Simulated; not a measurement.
# K4HgP2, r2SCAN +U: a self-consistent calculation at fixed positions

Program: an electronic-structure code (development build), plane waves with its own PAW datasets. The cell is strained, with displaced atoms. It was generated, and needn't be a real material.

## Input

Lengths are in Å, energies in eV and positions fractional. Keys for the starting density, mixing and convergence are left out.

```yaml
crystal:
  lattice:
    - [2.802896, 4.856732, 0.012316]
    - [-2.83079, 4.872837, 0.002665]
    - [0.024601, -3.229472, 8.942877]
  atoms:
    - { symbol: K, position: [0.422405, 0.343478, 0.178038] }
    - { symbol: K, position: [0.642776, 0.564875, 0.827077] }
    - { symbol: Hg, position: [0.039097, 0.968148, 0.993683] }
    - { symbol: P, position: [0.041171, 0.139001, 0.274683] }
    - { symbol: P, position: [0.915406, 0.905118, 0.728225] }
    - { symbol: K, position: [0.225943, 0.177313, 0.642398] }
    - { symbol: K, position: [0.869079, 0.72663, 0.376527] }
kpoints:
  mp_grid: { grid: [4, 4, 2], shift: [0.5, 0.5, 0.5] }
magnetization:
  spin_polarized: false
scf:
  occupations: { method: fermi_dirac }
  lower_state_search: "off"
hamiltonian:
  pseudopotentials: { kind: paw }
  xc: r2scan
  hubbard:
    projectors: all-electron-ortho-atomic
    sites: [{ species: P, l: p, u_eff: 5.63 }]
basis:
  ecutwfc: 500
```

## Result

- Free energy: -21513.6419 eV per cell, -3073.3774 eV per atom (its zero depends on the PAW datasets)
- Energy extrapolated to zero smearing: -21513.6419 eV per cell
- Valence electrons: 66
- k-points at the start of the run: 16
- Spin: not polarised

Electrons near each atom are the smooth valence density's integral over a sphere (radii in Å: K 1.40, Hg 1.40, P 1.39). The spheres may overlap, only waves up to 11 Å⁻¹ are summed, and the values aren't ionic charges.

| Atom | Electrons |
|---|---|
| K 1 | 7.85 |
| K 2 | 7.83 |
| Hg 3 | 18.67 |
| P 4 | 4.48 |
| P 5 | 4.57 |
| K 6 | 7.84 |
| K 7 | 7.87 |

Eigenvalues of the Hubbard occupation matrices (for one spin):

- P 4 3p: 0.66 0.88 0.89
- P 5 3p: 0.67 0.88 0.88

Long-wave Fourier components of the smooth valence density, as its integral over the cell times exp(-iG·r), in electrons:

| h k l | d, Å | Re | Im |
|---|---|---|---|
| 0 0 1 | 8.948 | 13.7 | 1.24 |
| 0 1 0 | 4.807 | 13.7 | 0.14 |
| 1 0 0 | 4.789 | 18.2 | -2.67 |
| 1 1 -1 | 4.784 | 13.6 | -2.33 |
| 0 1 -1 | 4.595 | 12.3 | -0.98 |
| 1 1 0 | 4.578 | 10.6 | -0.57 |
| 1 0 -1 | 4.566 | 7.63 | -1.78 |
| 0 0 2 | 4.474 | -0.41 | 1.77 |
| 0 1 1 | 3.948 | 6.42 | 3.09 |
| 1 0 1 | 3.946 | 4.83 | -2.62 |
| 1 1 -2 | 3.933 | 7.66 | -2.23 |
| 0 1 -2 | 3.617 | 30.5 | 10.4 |
| 1 1 1 | 3.611 | 31.7 | 0.06 |
| 1 0 -2 | 3.596 | 29.2 | -9.07 |

This state isn't known to be the ground state.
